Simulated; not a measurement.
# Ga2Pt2Cd2Sb2Te2I2, PBE: a self-consistent calculation at fixed positions

Program: an electronic-structure code (development build), plane waves with its own PAW datasets. The cell is a stack of two films. It was generated, and needn't be a real material.

## Input

Lengths are in Å, energies in eV and positions fractional. Keys for the starting density, mixing and convergence are left out.

```yaml
crystal:
  lattice:
    - [7.50394, 0.204182, -0.128865]
    - [-1.403687, -4.053182, 0.025378]
    - [-0.180061, -0.008073, 10.220631]
  atoms:
    - { symbol: Ga, position: [0.614504, 0.639411, 0.053507] }
    - { symbol: Ga, position: [0.166321, 0.852668, 0.1172] }
    - { symbol: Pt, position: [0.252539, 0.42641, 0.223771] }
    - { symbol: Pt, position: [0.844956, 0.725338, 0.280633] }
    - { symbol: Cd, position: [0.512069, 0.017925, 0.233469] }
    - { symbol: Cd, position: [0.848945, 0.20134, 0.057263] }
    - { symbol: Sb, position: [0.997321, 0.409299, 0.691299] }
    - { symbol: Sb, position: [0.515415, 0.104628, 0.665862] }
    - { symbol: Te, position: [0.294927, 0.54541, 0.551347] }
    - { symbol: Te, position: [0.205484, 0.038148, 0.846476] }
    - { symbol: I, position: [0.834059, 0.783271, 0.490426] }
    - { symbol: I, position: [0.650765, 0.692204, 0.860703] }
kpoints:
  mp_grid: { grid: [3, 5, 2], shift: [0.5, 0.5, 0.5] }
magnetization:
  spin_polarized: false
scf:
  occupations: { method: fermi_dirac }
  lower_state_search: "off"
hamiltonian:
  pseudopotentials: { kind: paw }
  xc: pbe
basis:
  ecutwfc: 420
```

## Result

- Free energy: -91067.9673 eV per cell, -7588.9973 eV per atom (its zero depends on the PAW datasets)
- Energy extrapolated to zero smearing: -91067.8833 eV per cell
- Valence electrons: 198
- k-points at the start of the run: 15
- Spin: not polarised

Electrons near each atom are the smooth valence density's integral over a sphere (radii in Å: Ga 1.40, Pt 1.40, Cd 1.40, Sb 1.40, Te 1.40, I 1.40). The spheres may overlap, only waves up to 11 Å⁻¹ are summed, and the values aren't ionic charges.

| Atom | Electrons |
|---|---|
| Ga 1 | 12.83 |
| Ga 2 | 12.11 |
| Pt 3 | 16.93 |
| Pt 4 | 17.21 |
| Cd 5 | 18.76 |
| Cd 6 | 18.80 |
| Sb 7 | 13.09 |
| Sb 8 | 13.12 |
| Te 9 | 14.23 |
| Te 10 | 14.07 |
| I 11 | 15.49 |
| I 12 | 15.56 |

Long-wave Fourier components of the smooth valence density, as its integral over the cell times exp(-iG·r), in electrons:

| h k l | d, Å | Re | Im |
|---|---|---|---|
| 0 0 1 | 10.216 | 16.8 | -18.2 |
| 1 0 0 | 7.021 | -2.85 | 10.6 |
| 1 0 -1 | 5.876 | -7.82 | 7.21 |
| 1 0 1 | 5.700 | 1.83 | 7.96 |
| 0 0 2 | 5.108 | -20.0 | -31.2 |
| 1 0 -2 | 4.196 | 22.3 | 18.3 |
| 1 -1 0 | 4.176 | 8.39 | 7.77 |
| 1 0 2 | 4.068 | 0.01 | 19.2 |
| 0 1 0 | 4.013 | 3.55 | 18.5 |
| 1 -1 -1 | 3.892 | 0.13 | 0.84 |
| 1 -1 1 | 3.840 | 4.75 | -0.55 |
| 0 1 1 | 3.736 | 24.8 | -11.8 |
| 0 1 -1 | 3.735 | 0.71 | -3.45 |
| 2 0 0 | 3.511 | -18.2 | 3.00 |

This state isn't known to be the ground state.
